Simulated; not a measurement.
# Cl4Te4Au6, a composed functional: a self-consistent calculation at fixed positions

Program: an electronic-structure code (development build), plane waves with its own PAW datasets. The cell is a known structure type with other elements put in, then strained and with its atoms displaced. It was generated, and needn't be a real material.

## Input

Lengths are in Å, energies in eV and positions fractional. Keys for the starting density, mixing and convergence are left out.

```yaml
crystal:
  lattice:
    - [-4.616716, 4.594006, 4.687262]
    - [4.545777, -4.569829, 4.592146]
    - [4.593138, 4.546251, -4.663085]
  atoms:
    - { symbol: Cl, position: [0.058968, 0.075681, 0.034709] }
    - { symbol: Cl, position: [0.504584, 0.030106, 0.457902] }
    - { symbol: Cl, position: [0.451792, 0.49083, 0.984643] }
    - { symbol: Cl, position: [0.990132, 0.459821, 0.489268] }
    - { symbol: Te, position: [0.57147, 0.573382, 0.556426] }
    - { symbol: Te, position: [0.479441, 0.016437, 0.948452] }
    - { symbol: Te, position: [0.944513, 0.502295, 0.99457] }
    - { symbol: Te, position: [0.976779, 0.939802, 0.492806] }
    - { symbol: Au, position: [0.250549, 0.566577, 0.302751] }
    - { symbol: Au, position: [0.742215, 0.963539, 0.207938] }
    - { symbol: Au, position: [0.305912, 0.242348, 0.547412] }
    - { symbol: Au, position: [0.177772, 0.756343, 0.950269] }
    - { symbol: Au, position: [0.579334, 0.343884, 0.271608] }
    - { symbol: Au, position: [0.942015, 0.182723, 0.747114] }
kpoints:
  mp_grid: { grid: [3, 3, 3], shift: [0.5, 0.0, 0.5] }
magnetization:
  spin_polarized: false
scf:
  occupations: { method: fermi_dirac }
  lower_state_search: "off"
hamiltonian:
  pseudopotentials: { kind: paw }
  xc: { exchange: r2scan, correlation: pbesol }
basis:
  ecutwfc: 500
```

## Result

- Free energy: -111426.1562 eV per cell, -7959.0112 eV per atom (its zero depends on the PAW datasets)
- Energy extrapolated to zero smearing: -111425.9084 eV per cell
- Valence electrons: 206
- k-points at the start of the run: 14
- Spin: not polarised

Electrons near each atom are the smooth valence density's integral over a sphere (radii in Å: Cl 1.28, Te 1.40, Au 1.40). The spheres may overlap, only waves up to 11 Å⁻¹ are summed, and the values aren't ionic charges.

| Atom | Electrons |
|---|---|
| Cl 1 | 6.10 |
| Cl 2 | 6.10 |
| Cl 3 | 6.09 |
| Cl 4 | 6.09 |
| Te 5 | 14.20 |
| Te 6 | 14.16 |
| Te 7 | 14.25 |
| Te 8 | 14.25 |
| Au 9 | 17.77 |
| Au 10 | 17.79 |
| Au 11 | 17.63 |
| Au 12 | 17.80 |
| Au 13 | 17.87 |
| Au 14 | 17.84 |

Long-wave Fourier components of the smooth valence density, as its integral over the cell times exp(-iG·r), in electrons:

| h k l | d, Å | Re | Im |
|---|---|---|---|
| 1 0 -1 | 6.561 | 1.86 | -22.2 |
| 1 0 0 | 6.528 | 2.01 | -9.45 |
| 0 1 -1 | 6.495 | -1.35 | 9.14 |
| 1 -1 0 | 6.479 | 0.27 | 8.73 |
| 0 1 0 | 6.461 | -0.17 | -14.4 |
| 0 0 1 | 6.446 | -3.48 | -15.7 |
| 1 1 -1 | 4.639 | -46.0 | 2.44 |
| 1 -1 1 | 4.570 | -47.5 | 0.44 |
| 1 -1 -1 | 4.569 | -51.8 | -6.02 |
| 2 0 -1 | 3.798 | 21.4 | -31.2 |
| 1 1 -2 | 3.778 | -17.1 | -25.9 |
| 2 -1 -1 | 3.769 | -14.0 | 20.1 |
| 2 -1 0 | 3.763 | -16.8 | 29.2 |
| 1 1 0 | 3.753 | 16.6 | 22.9 |

This state isn't known to be the ground state.
